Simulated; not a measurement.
# PtC4H12, r2SCAN: a self-consistent calculation at fixed positions

Program: an electronic-structure code (development build), plane waves with its own PAW datasets. The system is an isolated atom, molecule or cluster in a periodic box.

## Input

Lengths are in Å, energies in eV and positions fractional. Keys for the starting density, mixing and convergence are left out.

```yaml
crystal:
  lattice:
    - [11.635482, 0.0, 0.0]
    - [0.0, 11.399382, 0.0]
    - [0.0, 0.0, 11.728919]
  atoms:
    - { symbol: Pt, position: [0.516241389, 0.495547305, 0.497828208] }
    - { symbol: C, position: [0.506421616, 0.600182857, 0.62881207] }
    - { symbol: H, position: [0.42188715, 0.615358672, 0.652571362] }
    - { symbol: H, position: [0.563291032, 0.559701146, 0.698449475] }
    - { symbol: H, position: [0.551262386, 0.689732162, 0.600780715] }
    - { symbol: C, position: [0.615532075, 0.358650565, 0.541081529] }
    - { symbol: H, position: [0.572182059, 0.321059258, 0.61177164] }
    - { symbol: H, position: [0.613303195, 0.310267838, 0.461985791] }
    - { symbol: H, position: [0.696027918, 0.384383526, 0.564530525] }
    - { symbol: C, position: [0.589433259, 0.57741546, 0.37220502] }
    - { symbol: H, position: [0.544561151, 0.653397872, 0.350767347] }
    - { symbol: H, position: [0.678854152, 0.598885768, 0.396667716] }
    - { symbol: H, position: [0.596827009, 0.51155133, 0.301550525] }
    - { symbol: C, position: [0.367805002, 0.444508368, 0.451960568] }
    - { symbol: H, position: [0.303972082, 0.490901336, 0.518889273] }
    - { symbol: H, position: [0.356253298, 0.480264522, 0.363768294] }
    - { symbol: H, position: [0.36554514, 0.355959067, 0.464952584] }
kpoints:
  mp_grid: { grid: [1, 1, 1], shift: [0.0, 0.0, 0.0] }
magnetization:
  spin_polarized: false
scf:
  occupations: { method: fermi_dirac }
  lower_state_search: "off"
hamiltonian:
  pseudopotentials: { kind: paw }
  xc: r2scan
basis:
  ecutwfc: 500
```

## Result

- Free energy: -13730.4641 eV per cell, -807.6744 eV per atom (its zero depends on the PAW datasets)
- Energy extrapolated to zero smearing: -13730.2928 eV per cell
- Valence electrons: 46
- k-points at the start of the run: 1
- Spin: not polarised

Electrons near each atom are the smooth valence density's integral over a sphere (radii in Å: Pt 1.40, C 1.06, H 0.66). The spheres may overlap, only waves up to 11 Å⁻¹ are summed, and the values aren't ionic charges.

| Atom | Electrons |
|---|---|
| Pt 1 | 17.77 |
| C 2 | 4.42 |
| H 3 | 0.94 |
| H 4 | 0.81 |
| H 5 | 0.76 |
| C 6 | 4.62 |
| H 7 | 0.91 |
| H 8 | 0.89 |
| H 9 | 0.97 |
| C 10 | 4.55 |
| H 11 | 0.94 |
| H 12 | 0.85 |
| H 13 | 0.84 |
| C 14 | 4.52 |
| H 15 | 0.75 |
| H 16 | 0.84 |
| H 17 | 0.96 |

Long-wave Fourier components of the smooth valence density, as its integral over the cell times exp(-iG·r), in electrons:

| h k l | d, Å | Re | Im |
|---|---|---|---|
| 0 0 1 | 11.729 | -38.6 | -0.43 |
| 1 0 0 | 11.636 | -38.2 | 5.22 |
| 0 1 0 | 11.399 | -38.2 | -0.75 |
| 1 0 1 | 8.260 | 31.8 | -4.23 |
| 1 0 -1 | 8.260 | 32.1 | -3.26 |
| 0 1 1 | 8.175 | 32.3 | 3.95 |
| 0 1 -1 | 8.175 | 32.2 | 1.31 |
| 1 1 0 | 8.143 | 32.0 | -3.78 |
| 1 -1 0 | 8.143 | 32.0 | -2.30 |
| 1 1 1 | 6.689 | -27.3 | 2.86 |
| 1 1 -1 | 6.689 | -27.9 | -1.02 |
| 1 -1 1 | 6.689 | -27.1 | 0.28 |
| 1 -1 -1 | 6.689 | -26.2 | 5.68 |
| 0 0 2 | 5.864 | 22.8 | 0.64 |

This state isn't known to be the ground state.
